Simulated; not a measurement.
# Ga2Te4Sn, a composed functional: a self-consistent calculation at fixed positions

Program: an electronic-structure code (development build), plane waves with its own PAW datasets. The cell is a known structure type with other elements put in, then strained and with its atoms displaced. It was generated, and needn't be a real material.

## Input

Lengths are in Å, energies in eV and positions fractional. Keys for the starting density, mixing and convergence are left out.

```yaml
crystal:
  lattice:
    - [4.234123, -0.005002, -0.007949]
    - [-2.121393, 3.761844, 0.012088]
    - [-2.144142, 1.285828, 13.84433]
  atoms:
    - { symbol: Ga, position: [0.404601, 0.570536, 0.278523] }
    - { symbol: Ga, position: [0.592589, 0.390223, 0.718635] }
    - { symbol: Te, position: [0.187892, 0.900769, 0.425239] }
    - { symbol: Te, position: [0.853952, 0.154062, 0.56372] }
    - { symbol: Sn, position: [0.966764, 0.98679, 0.004888] }
    - { symbol: Te, position: [0.32035, 0.713402, 0.852819] }
    - { symbol: Te, position: [0.650814, 0.222071, 0.15361] }
kpoints:
  mp_grid: { grid: [5, 5, 2], shift: [0.5, 0.0, 0.5] }
magnetization:
  spin_polarized: false
scf:
  occupations: { method: fermi_dirac }
  lower_state_search: "off"
hamiltonian:
  pseudopotentials: { kind: paw }
  xc:
    exchange: { pbe: { weight: 1.0, kappa: 1.101, mu: 0.113 } }
    correlation: pbe
basis:
  ecutwfc: 420
```

## Result

- Free energy: -40929.8018 eV per cell, -5847.1145 eV per atom (its zero depends on the PAW datasets)
- Energy extrapolated to zero smearing: -40929.7183 eV per cell
- Valence electrons: 104
- k-points at the start of the run: 25
- Spin: not polarised

Electrons near each atom are the smooth valence density's integral over a sphere (radii in Å: Ga 1.40, Te 1.40, Sn 1.40). The spheres may overlap, only waves up to 11 Å⁻¹ are summed, and the values aren't ionic charges.

| Atom | Electrons |
|---|---|
| Ga 1 | 11.63 |
| Ga 2 | 11.58 |
| Te 3 | 13.92 |
| Te 4 | 13.91 |
| Sn 5 | 11.99 |
| Te 6 | 14.00 |
| Te 7 | 14.02 |

Long-wave Fourier components of the smooth valence density, as its integral over the cell times exp(-iG·r), in electrons:

| h k l | d, Å | Re | Im |
|---|---|---|---|
| 0 0 1 | 13.838 | -1.16 | -1.79 |
| 0 0 2 | 6.919 | -0.52 | 0.49 |
| 0 0 3 | 4.612 | -7.88 | 0.11 |
| 0 1 0 | 3.743 | 7.30 | -4.04 |
| 0 1 1 | 3.702 | -2.11 | -0.01 |
| 1 -1 -1 | 3.680 | 2.82 | 4.05 |
| 1 0 0 | 3.671 | -7.61 | -0.63 |
| 1 -1 0 | 3.632 | -6.93 | 2.08 |
| 1 0 -1 | 3.630 | -0.34 | 0.12 |
| 0 1 -1 | 3.530 | -0.92 | 8.02 |
| 1 -1 -2 | 3.485 | 5.29 | 1.14 |
| 1 0 1 | 3.472 | -7.33 | 3.70 |
| 0 0 4 | 3.459 | 2.64 | 0.24 |
| 0 1 2 | 3.430 | -1.16 | -1.18 |

This state isn't known to be the ground state.
